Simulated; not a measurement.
# Ge4Au2Be4, PBE: a self-consistent calculation at fixed positions

Program: an electronic-structure code (development build), plane waves with its own PAW datasets. The cell is a known structure type with other elements put in, then strained and with its atoms displaced. It was generated, and needn't be a real material.

## Input

Lengths are in Å, energies in eV and positions fractional. Keys for the starting density, mixing and convergence are left out.

```yaml
crystal:
  lattice:
    - [3.922731, 0.005722, -0.098132]
    - [0.005722, 3.726635, -0.195248]
    - [-0.242156, -0.481807, 9.880014]
  atoms:
    - { symbol: Ge, position: [0.250657, 0.247005, 0.370894] }
    - { symbol: Ge, position: [0.737571, 0.769172, 0.633637] }
    - { symbol: Au, position: [0.264655, 0.255912, 0.748641] }
    - { symbol: Au, position: [0.759518, 0.762328, 0.257647] }
    - { symbol: Be, position: [0.249545, 0.264773, 0.110109] }
    - { symbol: Be, position: [0.758121, 0.764905, 0.892462] }
    - { symbol: Ge, position: [0.717617, 0.214616, 0.989253] }
    - { symbol: Ge, position: [0.240644, 0.750195, 0.001836] }
    - { symbol: Be, position: [0.724284, 0.239846, 0.496266] }
    - { symbol: Be, position: [0.273348, 0.75468, 0.501612] }
kpoints:
  mp_grid: { grid: [5, 5, 2], shift: [0.0, 0.5, 0.5] }
magnetization:
  spin_polarized: false
scf:
  occupations: { method: fermi_dirac }
  lower_state_search: "off"
hamiltonian:
  pseudopotentials: { kind: paw }
  xc: pbe
basis:
  ecutwfc: 420
```

## Result

- Free energy: -43843.4462 eV per cell, -4384.3446 eV per atom (its zero depends on the PAW datasets)
- Energy extrapolated to zero smearing: -43843.3941 eV per cell
- Valence electrons: 102
- k-points at the start of the run: 25
- Spin: not polarised

Electrons near each atom are the smooth valence density's integral over a sphere (radii in Å: Ge 1.40, Au 1.40, Be 1.31). The spheres may overlap, only waves up to 11 Å⁻¹ are summed, and the values aren't ionic charges.

| Atom | Electrons |
|---|---|
| Ge 1 | 13.15 |
| Ge 2 | 13.10 |
| Au 3 | 17.74 |
| Au 4 | 17.73 |
| Be 5 | 2.26 |
| Be 6 | 2.63 |
| Ge 7 | 13.45 |
| Ge 8 | 13.38 |
| Be 9 | 2.01 |
| Be 10 | 2.03 |

Long-wave Fourier components of the smooth valence density, as its integral over the cell times exp(-iG·r), in electrons:

| h k l | d, Å | Re | Im |
|---|---|---|---|
| 0 0 1 | 9.832 | 6.77 | 0.98 |
| 0 0 2 | 4.916 | -6.48 | 2.67 |
| 1 0 0 | 3.919 | -3.21 | -0.19 |
| 0 1 0 | 3.713 | 4.56 | 0.19 |
| 1 0 -1 | 3.704 | -10.2 | 2.30 |
| 0 1 -1 | 3.595 | -9.71 | 0.52 |
| 1 0 1 | 3.580 | 8.68 | -3.21 |
| 0 1 1 | 3.363 | 11.7 | -0.37 |
| 0 0 3 | 3.277 | 36.1 | 0.88 |
| 1 0 -2 | 3.141 | -16.6 | -1.37 |
| 0 1 -2 | 3.118 | -16.9 | 0.34 |
| 1 0 2 | 2.993 | 14.0 | -0.21 |
| 0 1 2 | 2.829 | 19.3 | -0.56 |
| 1 -1 0 | 2.696 | 21.0 | 0.90 |

This state isn't known to be the ground state.
